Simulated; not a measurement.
# F6NaTl2Ru, r2SCAN: a self-consistent calculation at fixed positions

Program: an electronic-structure code (development build), plane waves with its own PAW datasets. The cell is a known structure type with other elements put in, then strained and with its atoms displaced. It was generated, and needn't be a real material.

## Input

Lengths are in Å, energies in eV and positions fractional. Keys for the starting density, mixing and convergence are left out.

```yaml
crystal:
  lattice:
    - [0.084532, 4.392696, 4.17708]
    - [4.514354, 0.071549, 4.190063]
    - [4.494935, 4.38626, 0.090968]
  atoms:
    - { symbol: F, position: [0.7703, 0.235596, 0.238031] }
    - { symbol: F, position: [0.235242, 0.765749, 0.232283] }
    - { symbol: F, position: [0.247474, 0.758884, 0.756296] }
    - { symbol: F, position: [0.764743, 0.238248, 0.764876] }
    - { symbol: F, position: [0.231245, 0.231164, 0.765324] }
    - { symbol: F, position: [0.760178, 0.767847, 0.237219] }
    - { symbol: Na, position: [0.503292, 0.497552, 0.499569] }
    - { symbol: Tl, position: [0.24865, 0.247307, 0.262908] }
    - { symbol: Tl, position: [0.746255, 0.745369, 0.759325] }
    - { symbol: Ru, position: [0.996525, 0.999216, 0.001562] }
kpoints:
  mp_grid: { grid: [4, 4, 4], shift: [0.5, 0.5, 0.5] }
magnetization:
  spin_polarized: false
scf:
  occupations: { method: fermi_dirac }
  lower_state_search: "off"
hamiltonian:
  pseudopotentials: { kind: paw }
  xc: r2scan
basis:
  ecutwfc: 500
```

## Result

- Free energy: -35158.9323 eV per cell, -3515.8932 eV per atom (its zero depends on the PAW datasets)
- Energy extrapolated to zero smearing: -35158.8140 eV per cell
- Valence electrons: 93
- k-points at the start of the run: 32
- Spin: not polarised

Electrons near each atom are the smooth valence density's integral over a sphere (radii in Å: F 0.96, Na 1.40, Tl 1.40, Ru 1.40). The spheres may overlap, only waves up to 11 Å⁻¹ are summed, and the values aren't ionic charges.

| Atom | Electrons |
|---|---|
| F 1 | 6.69 |
| F 2 | 6.71 |
| F 3 | 6.68 |
| F 4 | 6.71 |
| F 5 | 6.75 |
| F 6 | 6.75 |
| Na 7 | 8.42 |
| Tl 8 | 11.09 |
| Tl 9 | 11.09 |
| Ru 10 | 15.24 |

Long-wave Fourier components of the smooth valence density, as its integral over the cell times exp(-iG·r), in electrons:

| h k l | d, Å | Re | Im |
|---|---|---|---|
| 1 1 1 | 5.074 | 9.31 | 0.25 |
| 0 1 0 | 4.963 | 8.47 | -0.04 |
| 1 0 0 | 4.946 | 8.18 | 0.40 |
| 0 0 1 | 4.930 | 8.00 | -0.11 |
| 0 1 1 | 4.461 | 13.8 | 0.40 |
| 1 0 1 | 4.353 | 14.0 | 0.65 |
| 1 1 0 | 4.137 | 14.0 | -1.42 |
| 1 1 2 | 3.138 | 20.1 | -1.25 |
| 1 -1 0 | 3.093 | 19.9 | 0.76 |
| 1 2 1 | 3.070 | 19.8 | -0.24 |
| 2 1 1 | 3.026 | 19.6 | -1.34 |
| 1 0 -1 | 2.998 | 19.2 | 1.65 |
| 0 1 -1 | 2.972 | 19.2 | 1.59 |
| 1 2 2 | 2.699 | 2.54 | 0.04 |

This state isn't known to be the ground state.
